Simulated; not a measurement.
# Cs4O8Au2Si2, r2SCAN: a self-consistent calculation at fixed positions

Program: an electronic-structure code (development build), plane waves with its own PAW datasets. The cell is a known structure type with other elements put in, at an estimated volume. It was generated, and needn't be a real material.

## Input

Lengths are in Å, energies in eV and positions fractional. Keys for the starting density, mixing and convergence are left out.

```yaml
crystal:
  lattice:
    - [5.953908, 0.0, 0.0]
    - [2.976954, -6.354072, 0.0]
    - [0.0, 0.0, -8.337516]
  atoms:
    - { symbol: Cs, position: [0.0739, 0.8522, 0.7698] }
    - { symbol: Cs, position: [0.9261, 0.1478, 0.2698] }
    - { symbol: Cs, position: [0.5915, 0.817, 0.4201] }
    - { symbol: Cs, position: [0.4085, 0.183, 0.9201] }
    - { symbol: O, position: [0.646, 0.708, 0.79] }
    - { symbol: O, position: [0.354, 0.292, 0.29] }
    - { symbol: Au, position: [0.7935, 0.413, 0.6921] }
    - { symbol: Au, position: [0.2065, 0.587, 0.1921] }
    - { symbol: Si, position: [0.6977, 0.6046, 0.9795] }
    - { symbol: Si, position: [0.3023, 0.3954, 0.4795] }
    - { symbol: O, position: [0.4335, 0.683, 0.08] }
    - { symbol: O, position: [0.5665, 0.317, 0.58] }
    - { symbol: O, position: [0.8835, 0.683, 0.08] }
    - { symbol: O, position: [0.1165, 0.317, 0.58] }
    - { symbol: O, position: [0.827, 0.346, 0.942] }
    - { symbol: O, position: [0.173, 0.654, 0.442] }
kpoints:
  mp_grid: { grid: [4, 3, 2], shift: [0.0, 0.5, 0.5] }
magnetization:
  spin_polarized: false
scf:
  occupations: { method: cold, width: 0.0149 }
  lower_state_search: "off"
hamiltonian:
  pseudopotentials: { kind: paw }
  xc: r2scan
basis:
  ecutwfc: 500
```

## Result

- Free energy: -54901.3814 eV per cell, -3431.3363 eV per atom (its zero depends on the PAW datasets)
- Energy extrapolated to zero smearing: -54901.3814 eV per cell
- Valence electrons: 130
- k-points at the start of the run: 7
- Spin: not polarised

Electrons near each atom are the smooth valence density's integral over a sphere (radii in Å: Cs 1.40, O 0.95, Au 1.40, Si 1.40). The spheres may overlap, only waves up to 11 Å⁻¹ are summed, and the values aren't ionic charges.

| Atom | Electrons |
|---|---|
| Cs 1 | 6.69 |
| Cs 2 | 6.69 |
| Cs 3 | 6.69 |
| Cs 4 | 6.69 |
| O 5 | 5.78 |
| O 6 | 5.78 |
| Au 7 | 18.27 |
| Au 8 | 18.27 |
| Si 9 | 6.59 |
| Si 10 | 6.59 |
| O 11 | 5.83 |
| O 12 | 5.83 |
| O 13 | 5.83 |
| O 14 | 5.83 |
| O 15 | 5.79 |
| O 16 | 5.79 |

Long-wave Fourier components of the smooth valence density, as its integral over the cell times exp(-iG·r), in electrons:

| h k l | d, Å | Re | Im |
|---|---|---|---|
| 0 1 0 | 6.354 | -38.5 | 0.00 |
| 1 0 0 | 5.391 | 4.20 | 0.00 |
| 1 1 0 | 5.391 | 4.20 | 0.00 |
| 0 1 1 | 5.054 | 13.4 | 12.3 |
| 0 1 -1 | 5.054 | -13.4 | 12.3 |
| 1 0 1 | 4.527 | -30.6 | 1.48 |
| 1 0 -1 | 4.527 | 30.6 | 1.48 |
| 1 1 1 | 4.527 | 30.6 | -1.48 |
| 1 1 -1 | 4.527 | -30.6 | -1.48 |
| 0 0 2 | 4.169 | -12.3 | -13.5 |
| 0 1 2 | 3.486 | 5.42 | 20.1 |
| 0 1 -2 | 3.486 | 5.42 | -20.1 |
| 1 2 0 | 3.452 | -12.0 | 0.00 |
| 1 -1 0 | 3.452 | -12.0 | 0.00 |

This state isn't known to be the ground state.
